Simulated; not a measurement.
# Se8CoP2, PBE: a self-consistent calculation at fixed positions

Program: an electronic-structure code (development build), plane waves with its own PAW datasets. The cell is a known structure type with other elements put in, then strained and with its atoms displaced. It was generated, and needn't be a real material.

## Input

Lengths are in Å, energies in eV and positions fractional. Keys for the starting density, mixing and convergence are left out.

```yaml
crystal:
  lattice:
    - [2.236124, -5.481795, 0.041552]
    - [3.496751, 2.733169, 5.304845]
    - [-3.371561, -2.775894, 5.266999]
  atoms:
    - { symbol: Se, position: [0.720451, 0.917676, 0.527566] }
    - { symbol: Co, position: [0.716375, 0.296404, 0.909034], spin: 3.0 }
    - { symbol: P, position: [0.313966, 0.405538, 0.425261] }
    - { symbol: P, position: [0.142383, 0.802864, 0.017133] }
    - { symbol: Se, position: [0.007033, 0.248179, 0.604974] }
    - { symbol: Se, position: [0.479316, 0.260789, 0.260241] }
    - { symbol: Se, position: [0.508085, 0.55044, 0.578911] }
    - { symbol: Se, position: [0.220238, 0.537118, 0.157732] }
    - { symbol: Se, position: [0.44313, 0.988894, 0.862973] }
    - { symbol: Se, position: [0.97435, 0.663459, 0.869675] }
    - { symbol: Se, position: [0.93569, 0.972784, 0.15017] }
kpoints:
  mp_grid: { grid: [3, 3, 3], shift: [0.5, 0.0, 0.5] }
magnetization:
  spin_polarized: true
scf:
  occupations: { method: fermi_dirac, width: 0.0237 }
hamiltonian:
  pseudopotentials: { kind: paw }
  xc: pbe
basis:
  ecutwfc: 420
```

## Result

- Free energy: -50380.7466 eV per cell, -4580.0679 eV per atom (its zero depends on the PAW datasets)
- Energy extrapolated to zero smearing: -50380.7392 eV per cell
- Valence electrons: 155
- k-points at the start of the run: 14
- Spin: collinear
- Total spin moment of the cell: about 2.2 μB

Electrons near each atom are the smooth valence density's integral over a sphere (radii in Å: Se 1.40, Co 1.39, P 1.39). The spheres may overlap, only waves up to 11 Å⁻¹ are summed, and the values aren't ionic charges. The spin moments are the program's own, from other spheres that don't overlap.

| Atom | Electrons | Spin moment, μB |
|---|---|---|
| Se 1 | 14.77 | -0.02 |
| Co 2 | 16.13 | 1.93 |
| P 3 | 6.67 | 0.01 |
| P 4 | 6.80 | 0.01 |
| Se 5 | 15.33 | 0.03 |
| Se 6 | 15.54 | 0.01 |
| Se 7 | 15.34 | 0.01 |
| Se 8 | 15.53 | 0.01 |
| Se 9 | 15.35 | 0.03 |
| Se 10 | 15.59 | 0.01 |
| Se 11 | 15.25 | 0.02 |

Long-wave Fourier components of the smooth valence density, as its integral over the cell times exp(-iG·r), in electrons:

| h k l | d, Å | Re | Im |
|---|---|---|---|
| 0 1 0 | 6.647 | -1.38 | -11.6 |
| 0 0 1 | 6.544 | 10.1 | 7.82 |
| 1 0 0 | 5.675 | -2.60 | 9.82 |
| 0 1 1 | 5.285 | -1.62 | 7.26 |
| 1 0 1 | 4.887 | -3.56 | -4.94 |
| 1 -1 0 | 4.855 | -1.48 | 7.37 |
| 0 1 -1 | 4.220 | 9.28 | 4.07 |
| 1 -1 1 | 3.971 | -32.2 | -56.5 |
| 1 1 0 | 3.924 | 9.80 | 31.0 |
| 1 1 1 | 3.905 | 41.4 | 4.04 |
| 1 0 -1 | 3.865 | 29.6 | -7.11 |
| 1 -1 -1 | 3.831 | -38.7 | -13.5 |
| 0 2 0 | 3.324 | 7.60 | 4.88 |
| 0 0 2 | 3.272 | 6.50 | -8.58 |

This state isn't known to be the ground state.
